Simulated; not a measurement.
# Hg2Nd, PBE: a self-consistent calculation at fixed positions

Program: an electronic-structure code (development build), plane waves with its own PAW datasets. The cell is a known structure type with other elements put in, then strained and with its atoms displaced. It was generated, and needn't be a real material.

## Input

Lengths are in Å, energies in eV and positions fractional. Keys for the starting density, mixing and convergence are left out.

```yaml
crystal:
  lattice:
    - [0.043772, 3.692479, 3.565242]
    - [3.621262, 0.022175, 3.586839]
    - [3.625285, 3.718099, 0.018152]
  atoms:
    - { symbol: Hg, position: [0.254654, 0.249689, 0.235397] }
    - { symbol: Hg, position: [0.753645, 0.743003, 0.726312] }
    - { symbol: Nd, position: [0.013643, 0.993324, 0.98921] }
kpoints:
  mp_grid: { grid: [4, 4, 4], shift: [0.5, 0.5, 0.5] }
magnetization:
  spin_polarized: false
scf:
  occupations: { method: fermi_dirac }
  lower_state_search: "off"
hamiltonian:
  pseudopotentials: { kind: paw }
  xc: pbe
basis:
  ecutwfc: 420
```

## Result

- Free energy: -34956.7310 eV per cell, -11652.2437 eV per atom (its zero depends on the PAW datasets)
- Energy extrapolated to zero smearing: -34956.3806 eV per cell
- Valence electrons: 54
- k-points at the start of the run: 32
- Spin: not polarised

Electrons near each atom are the smooth valence density's integral over a sphere (radii in Å: Hg 1.40, Nd 1.40). The spheres may overlap, only waves up to 11 Å⁻¹ are summed, and the values aren't ionic charges.

| Atom | Electrons |
|---|---|
| Hg 1 | 18.60 |
| Hg 2 | 18.60 |
| Nd 3 | 11.54 |

Long-wave Fourier components of the smooth valence density, as its integral over the cell times exp(-iG·r), in electrons:

| h k l | d, Å | Re | Im |
|---|---|---|---|
| 1 1 1 | 4.212 | 10.7 | 0.40 |
| 0 0 1 | 4.183 | 8.07 | 0.49 |
| 0 1 0 | 4.179 | 8.31 | 0.36 |
| 1 0 0 | 4.144 | 8.77 | -0.77 |
| 1 0 1 | 3.694 | -20.6 | -2.89 |
| 0 1 1 | 3.601 | -20.2 | -3.19 |
| 1 1 0 | 3.567 | -20.4 | -0.26 |
| 1 1 2 | 2.596 | 26.5 | 5.60 |
| 0 1 -1 | 2.567 | 26.7 | -2.23 |
| 2 1 1 | 2.564 | 26.7 | 1.63 |
| 1 -1 0 | 2.562 | 26.7 | -1.72 |
| 1 2 1 | 2.548 | 26.3 | 3.32 |
| 1 0 -1 | 2.520 | 26.0 | -3.86 |
| 2 1 2 | 2.225 | 2.59 | -0.31 |

This state isn't known to be the ground state.
